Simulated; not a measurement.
# Ta4Sn8, PBE: a self-consistent calculation at fixed positions

Program: an electronic-structure code (development build), plane waves with its own PAW datasets. The cell is a slab in vacuum. It was generated, and needn't be a real material.

## Input

Lengths are in Å, energies in eV and positions fractional. Keys for the starting density, mixing and convergence are left out.

```yaml
crystal:
  lattice:
    - [9.812181, 0.0, 0.0]
    - [-2.385986, -9.740395, 0.0]
    - [0.0, 0.0, 19.03634189]
  atoms:
    - { symbol: Ta, position: [0.065003, 0.250377, 0.44651436] }
    - { symbol: Ta, position: [0.418133, 0.706733, 0.55348564] }
    - { symbol: Ta, position: [0.811835, 0.22659, 0.51525577] }
    - { symbol: Ta, position: [0.922367, 0.710378, 0.55286913] }
    - { symbol: Sn, position: [0.578, 0.979093, 0.49220658] }
    - { symbol: Sn, position: [0.908755, 0.978675, 0.49710099] }
    - { symbol: Sn, position: [0.284397, 0.482989, 0.45794502] }
    - { symbol: Sn, position: [0.947773, 0.486676, 0.46212766] }
    - { symbol: Sn, position: [0.198377, 0.817837, 0.48308785] }
    - { symbol: Sn, position: [0.274766, 0.138319, 0.51229689] }
    - { symbol: Sn, position: [0.664337, 0.658527, 0.46916599] }
    - { symbol: Sn, position: [0.589723, 0.324092, 0.44893742] }
kpoints:
  mp_grid: { grid: [2, 2, 1], shift: [0.5, 0.0, 0.0] }
magnetization:
  spin_polarized: false
scf:
  occupations: { method: fermi_dirac }
  lower_state_search: "off"
hamiltonian:
  pseudopotentials: { kind: paw }
  xc: pbe
efield:
  axis: 3
  dipole_correction: true
  amplitude: -0.117
basis:
  ecutwfc: 420
```

## Result

- Free energy: -87904.7165 eV per cell, -7325.3930 eV per atom (its zero depends on the PAW datasets)
- Energy extrapolated to zero smearing: -87904.4050 eV per cell
- Valence electrons: 164
- k-points at the start of the run: 2
- Spin: not polarised

Electrons near each atom are the smooth valence density's integral over a sphere (radii in Å: Ta 1.40, Sn 1.40). The spheres may overlap, only waves up to 11 Å⁻¹ are summed, and the values aren't ionic charges.

| Atom | Electrons |
|---|---|
| Ta 1 | 11.02 |
| Ta 2 | 10.82 |
| Ta 3 | 11.01 |
| Ta 4 | 10.86 |
| Sn 5 | 12.09 |
| Sn 6 | 12.20 |
| Sn 7 | 12.16 |
| Sn 8 | 12.24 |
| Sn 9 | 12.12 |
| Sn 10 | 12.09 |
| Sn 11 | 12.12 |
| Sn 12 | 12.08 |

Long-wave Fourier components of the smooth valence density, as its integral over the cell times exp(-iG·r), in electrons:

| h k l | d, Å | Re | Im |
|---|---|---|---|
| 0 0 1 | 19.036 | -157 | -9.75 |
| 0 1 0 | 9.740 | -3.66 | 1.43 |
| 1 0 0 | 9.530 | 9.11 | 3.60 |
| 0 0 2 | 9.518 | 138 | 18.2 |
| 0 1 1 | 8.671 | -8.02 | 5.73 |
| 0 1 -1 | 8.671 | 12.3 | -8.33 |
| 1 0 1 | 8.522 | -9.06 | -4.39 |
| 1 0 -1 | 8.522 | -8.47 | -2.86 |
| 1 -1 0 | 7.803 | -2.04 | 6.88 |
| 1 -1 1 | 7.220 | 3.59 | -7.16 |
| 1 -1 -1 | 7.220 | 0.64 | -5.88 |
| 0 1 2 | 6.808 | 19.8 | -12.0 |
| 0 1 -2 | 6.808 | -15.6 | 14.0 |
| 1 0 2 | 6.735 | 8.30 | 4.99 |

This state isn't known to be the ground state.
